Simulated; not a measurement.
# La2Fe2As2O, PBE: a self-consistent calculation at fixed positions

Program: an electronic-structure code (development build), plane waves with its own PAW datasets. The cell is a crystal's, with a point defect. It was generated, and needn't be a real material.

## Input

Lengths are in Å, energies in eV and positions fractional. Keys for the starting density, mixing and convergence are left out.

```yaml
crystal:
  lattice:
    - [4.084743, -0.085589, -0.049402]
    - [-0.085589, 4.200333, -0.041606]
    - [-0.107009, -0.090123, 8.725542]
  atoms:
    - { symbol: La, position: [0.237224, 0.265678, 0.142651] }
    - { symbol: La, position: [0.752493, 0.755397, 0.855671] }
    - { symbol: Fe, position: [0.753676, 0.254376, 0.502827] }
    - { symbol: Fe, position: [0.249676, 0.759262, 0.50323] }
    - { symbol: As, position: [0.255612, 0.258287, 0.643048] }
    - { symbol: As, position: [0.745849, 0.742548, 0.357294] }
    - { symbol: O, position: [0.26672, 0.766735, 0.005136] }
kpoints:
  mp_grid: { grid: [5, 4, 2], shift: [0.5, 0.0, 0.0] }
magnetization:
  spin_polarized: false
scf:
  occupations: { method: fermi_dirac }
  lower_state_search: "off"
hamiltonian:
  pseudopotentials: { kind: paw }
  xc: pbe
basis:
  ecutwfc: 420
```

## Result

- Free energy: -31746.6560 eV per cell, -4535.2366 eV per atom (its zero depends on the PAW datasets)
- Energy extrapolated to zero smearing: -31746.5600 eV per cell
- Valence electrons: 90
- k-points at the start of the run: 22
- Spin: not polarised

Electrons near each atom are the smooth valence density's integral over a sphere (radii in Å: La 1.40, Fe 1.40, As 1.40, O 0.95). The spheres may overlap, only waves up to 11 Å⁻¹ are summed, and the values aren't ionic charges.

| Atom | Electrons |
|---|---|
| La 1 | 8.18 |
| La 2 | 8.18 |
| Fe 3 | 15.75 |
| Fe 4 | 15.75 |
| As 5 | 14.29 |
| As 6 | 14.24 |
| O 7 | 5.67 |

Long-wave Fourier components of the smooth valence density, as its integral over the cell times exp(-iG·r), in electrons:

| h k l | d, Å | Re | Im |
|---|---|---|---|
| 0 0 1 | 8.722 | -30.7 | 0.48 |
| 0 0 2 | 4.361 | 23.9 | -1.40 |
| 0 1 0 | 4.197 | -0.65 | 5.16 |
| 1 0 0 | 4.081 | -0.39 | -5.08 |
| 0 1 -1 | 3.813 | -8.77 | 4.43 |
| 0 1 1 | 3.751 | 10.0 | 5.46 |
| 1 0 -1 | 3.732 | -9.26 | -4.68 |
| 1 0 1 | 3.662 | 9.07 | -5.29 |
| 0 1 -2 | 3.056 | 28.6 | 3.92 |
| 1 0 -2 | 3.018 | 27.7 | -4.41 |
| 0 1 2 | 2.993 | -25.8 | 4.94 |
| 1 -1 0 | 2.989 | 0.47 | -0.02 |
| 1 0 2 | 2.943 | -27.3 | -4.60 |
| 0 0 3 | 2.907 | -7.06 | 0.69 |

This state isn't known to be the ground state.
